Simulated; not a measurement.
# As2EuW2, PBE: a self-consistent calculation at fixed positions

Program: an electronic-structure code (development build), plane waves with its own PAW datasets. The cell is a known structure type with other elements put in, then strained and with its atoms displaced. It was generated, and needn't be a real material.

## Input

Lengths are in Å, energies in eV and positions fractional. Keys for the starting density, mixing and convergence are left out.

```yaml
crystal:
  lattice:
    - [2.342048, 3.893029, 0.117449]
    - [-2.140637, 3.776745, 0.09575]
    - [0.03657, 0.207447, 7.514912]
  atoms:
    - { symbol: As, position: [0.324028, 0.339841, 0.261363] }
    - { symbol: As, position: [0.656918, 0.694326, 0.732622] }
    - { symbol: Eu, position: [0.023791, 0.984886, 0.00134] }
    - { symbol: W, position: [0.33152, 0.327247, 0.629056] }
    - { symbol: W, position: [0.688866, 0.630843, 0.381626] }
kpoints:
  mp_grid: { grid: [5, 5, 3], shift: [0.0, 0.0, 0.0] }
magnetization:
  spin_polarized: false
scf:
  occupations: { method: fermi_dirac }
  lower_state_search: "off"
hamiltonian:
  pseudopotentials: { kind: paw }
  xc: pbe
basis:
  ecutwfc: 420
```

## Result

- Free energy: -39240.5653 eV per cell, -7848.1131 eV per atom (its zero depends on the PAW datasets)
- Energy extrapolated to zero smearing: -39240.0696 eV per cell
- Valence electrons: 75
- k-points at the start of the run: 38
- Spin: not polarised

Electrons near each atom are the smooth valence density's integral over a sphere (radii in Å: As 1.40, Eu 1.40, W 1.40). The spheres may overlap, only waves up to 11 Å⁻¹ are summed, and the values aren't ionic charges.

| Atom | Electrons |
|---|---|
| As 1 | 14.14 |
| As 2 | 14.23 |
| Eu 3 | 14.66 |
| W 4 | 12.11 |
| W 5 | 12.09 |

Long-wave Fourier components of the smooth valence density, as its integral over the cell times exp(-iG·r), in electrons:

| h k l | d, Å | Re | Im |
|---|---|---|---|
| 0 0 1 | 7.506 | -5.14 | 0.42 |
| 1 0 0 | 3.955 | -8.21 | -1.95 |
| 1 1 0 | 3.827 | -10.1 | -0.62 |
| 0 1 0 | 3.781 | -9.09 | 0.77 |
| 0 0 2 | 3.753 | -10.7 | -1.06 |
| 1 0 1 | 3.551 | 8.91 | -4.78 |
| 1 1 1 | 3.488 | 25.5 | -1.39 |
| 1 0 -1 | 3.450 | 25.0 | -0.55 |
| 0 1 1 | 3.405 | 8.39 | 4.18 |
| 0 1 -1 | 3.349 | 27.7 | -1.88 |
| 1 1 -1 | 3.336 | 9.29 | 2.22 |
| 1 0 2 | 2.772 | 9.33 | 1.31 |
| 1 1 2 | 2.756 | 27.7 | -0.68 |
| 0 1 2 | 2.692 | 9.31 | -0.80 |

This state isn't known to be the ground state.
